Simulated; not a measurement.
# Mn2PrBrO4, a composed functional: a self-consistent calculation at fixed positions

Program: an electronic-structure code (development build), plane waves with its own PAW datasets. The cell is a known structure type with other elements put in, at an estimated volume. It was generated, and needn't be a real material.

## Input

Lengths are in Å, energies in eV and positions fractional. Keys for the starting density, mixing and convergence are left out.

```yaml
crystal:
  lattice:
    - [3.58647, 0.0, 0.0]
    - [0.0, 3.58647, 0.0]
    - [0.0, 0.0, 8.408051]
  atoms:
    - { symbol: Mn, position: [0.5, 0.5, 0.7234] }
    - { symbol: Mn, position: [0.5, 0.5, 0.2766] }
    - { symbol: Pr, position: [0.0, 0.0, 0.0] }
    - { symbol: Br, position: [0.0, 0.0, 0.5] }
    - { symbol: O, position: [0.5, 0.0, 0.84] }
    - { symbol: O, position: [0.0, 0.5, 0.84] }
    - { symbol: O, position: [0.5, 0.0, 0.16] }
    - { symbol: O, position: [0.0, 0.5, 0.16] }
kpoints:
  mp_grid: { grid: [5, 5, 2], shift: [0.5, 0.5, 0.0] }
magnetization:
  spin_polarized: false
scf:
  occupations: { method: fermi_dirac, width: 0.1303 }
  lower_state_search: "off"
hamiltonian:
  pseudopotentials: { kind: paw }
  xc: { exchange: { slater: 0.67, rpw86: 0.33 }, correlation: lyp }
basis:
  ecutwfc: 420
```

## Result

- Free energy: -19418.4030 eV per cell, -2427.3004 eV per atom (its zero depends on the PAW datasets)
- Energy extrapolated to zero smearing: -19417.9577 eV per cell
- Valence electrons: 74
- k-points at the start of the run: 12
- Spin: not polarised

Electrons near each atom are the smooth valence density's integral over a sphere (radii in Å: Mn 1.40, Pr 1.40, Br 1.40, O 0.95). The spheres may overlap, only waves up to 11 Å⁻¹ are summed, and the values aren't ionic charges.

| Atom | Electrons |
|---|---|
| Mn 1 | 14.45 |
| Mn 2 | 14.45 |
| Pr 3 | 10.87 |
| Br 4 | 5.98 |
| O 5 | 5.68 |
| O 6 | 5.68 |
| O 7 | 5.68 |
| O 8 | 5.68 |

Long-wave Fourier components of the smooth valence density, as its integral over the cell times exp(-iG·r), in electrons:

| h k l | d, Å | Re | Im |
|---|---|---|---|
| 0 0 1 | 8.408 | 12.9 | 0.00 |
| 0 0 2 | 4.204 | -19.2 | 0.00 |
| 0 1 0 | 3.587 | -11.9 | 0.00 |
| 1 0 0 | 3.587 | -11.9 | 0.00 |
| 0 1 1 | 3.299 | 6.62 | 0.00 |
| 0 1 -1 | 3.299 | 6.62 | 0.00 |
| 1 0 1 | 3.299 | 6.62 | 0.00 |
| 1 0 -1 | 3.299 | 6.62 | 0.00 |
| 0 0 3 | 2.803 | -5.04 | 0.00 |
| 0 1 2 | 2.728 | 25.5 | 0.00 |
| 0 1 -2 | 2.728 | 25.5 | 0.00 |
| 1 0 2 | 2.728 | 25.5 | 0.00 |
| 1 0 -2 | 2.728 | 25.5 | 0.00 |
| 1 1 0 | 2.536 | 8.96 | 0.00 |

This state isn't known to be the ground state.
